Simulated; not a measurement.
# Pb2Ni3S2, r2SCAN with spin-orbit coupling: a self-consistent calculation at fixed positions

Program: an electronic-structure code (development build), plane waves with its own PAW datasets. The cell matches entry 9000048 of the Crystallography Open Database, at 0.992 times its volume per atom.

## Input

Lengths are in Å, energies in eV and positions fractional. Keys for the starting density, mixing and convergence are left out.

```yaml
crystal:
  lattice:
    - [2.780191, -1.605141, -4.540027]
    - [0.0, 3.210293, -4.540027]
    - [2.780191, 1.605141, 4.540027]
  atoms:
    - { symbol: Pb, position: [0.0, 0.0, 0.0] }
    - { symbol: Pb, position: [0.5, 0.5, 0.5] }
    - { symbol: Ni, position: [0.5, 0.0, 0.5], spin: 2, spin_axis: [-0.23996, -0.96044, -0.14134] }
    - { symbol: Ni, position: [0.0, 0.5, 0.5], spin: 2, spin_axis: [-0.23996, -0.96044, -0.14134] }
    - { symbol: Ni, position: [0.0, 0.0, 0.5], spin: 2, spin_axis: [-0.23996, -0.96044, -0.14134] }
    - { symbol: S, position: [0.285, 0.285, 0.855] }
    - { symbol: S, position: [0.715, 0.715, 0.145] }
kpoints:
  mp_grid: { grid: [4, 4, 4], shift: [0.0, 0.0, 0.0] }
magnetization:
  noncollinear: true
  spin_orbit: true
scf:
  occupations: { method: fermi_dirac, width: 0.1328 }
hamiltonian:
  pseudopotentials: { kind: paw_fr }
  xc: r2scan
basis:
  ecutwfc: 500
```

## Result

- Free energy: -43119.4862 eV per cell, -6159.9266 eV per atom (its zero depends on the PAW datasets)
- Energy extrapolated to zero smearing: -43119.3799 eV per cell
- Valence electrons: 94
- k-points at the start of the run: 36
- Spin: spinor wavefunctions, with every site's spin moment under 0.01 μB

Electrons near each atom are the smooth valence density's integral over a sphere (radii in Å: Pb 1.40, Ni 1.38, S 1.32). The spheres may overlap, only waves up to 11 Å⁻¹ are summed, and the values aren't ionic charges.

| Atom | Electrons |
|---|---|
| Pb 1 | 12.03 |
| Pb 2 | 12.07 |
| Ni 3 | 17.77 |
| Ni 4 | 17.77 |
| Ni 5 | 17.77 |
| S 6 | 5.42 |
| S 7 | 5.42 |

Long-wave Fourier components of the smooth valence density, as its integral over the cell times exp(-iG·r), in electrons:

| h k l | d, Å | Re | Im |
|---|---|---|---|
| 0 1 0 | 4.540 | 13.9 | 0.00 |
| 1 0 0 | 4.540 | 13.9 | 0.00 |
| 0 0 1 | 4.540 | -42.2 | 0.00 |
| 1 1 -1 | 4.540 | 13.9 | 0.00 |
| 1 1 0 | 3.932 | -3.03 | 0.00 |
| 0 1 -1 | 3.932 | -3.03 | 0.00 |
| 1 0 -1 | 3.932 | -3.03 | 0.00 |
| 0 1 1 | 2.780 | 3.49 | 0.00 |
| 1 -1 0 | 2.780 | 5.10 | 0.00 |
| 1 0 1 | 2.780 | 3.49 | 0.00 |
| 1 2 -1 | 2.780 | 5.10 | 0.00 |
| 1 1 -2 | 2.780 | 3.49 | 0.00 |
| 2 1 -1 | 2.780 | 5.10 | 0.00 |
| 1 -1 -1 | 2.371 | 13.8 | 0.00 |

This state isn't known to be the ground state.
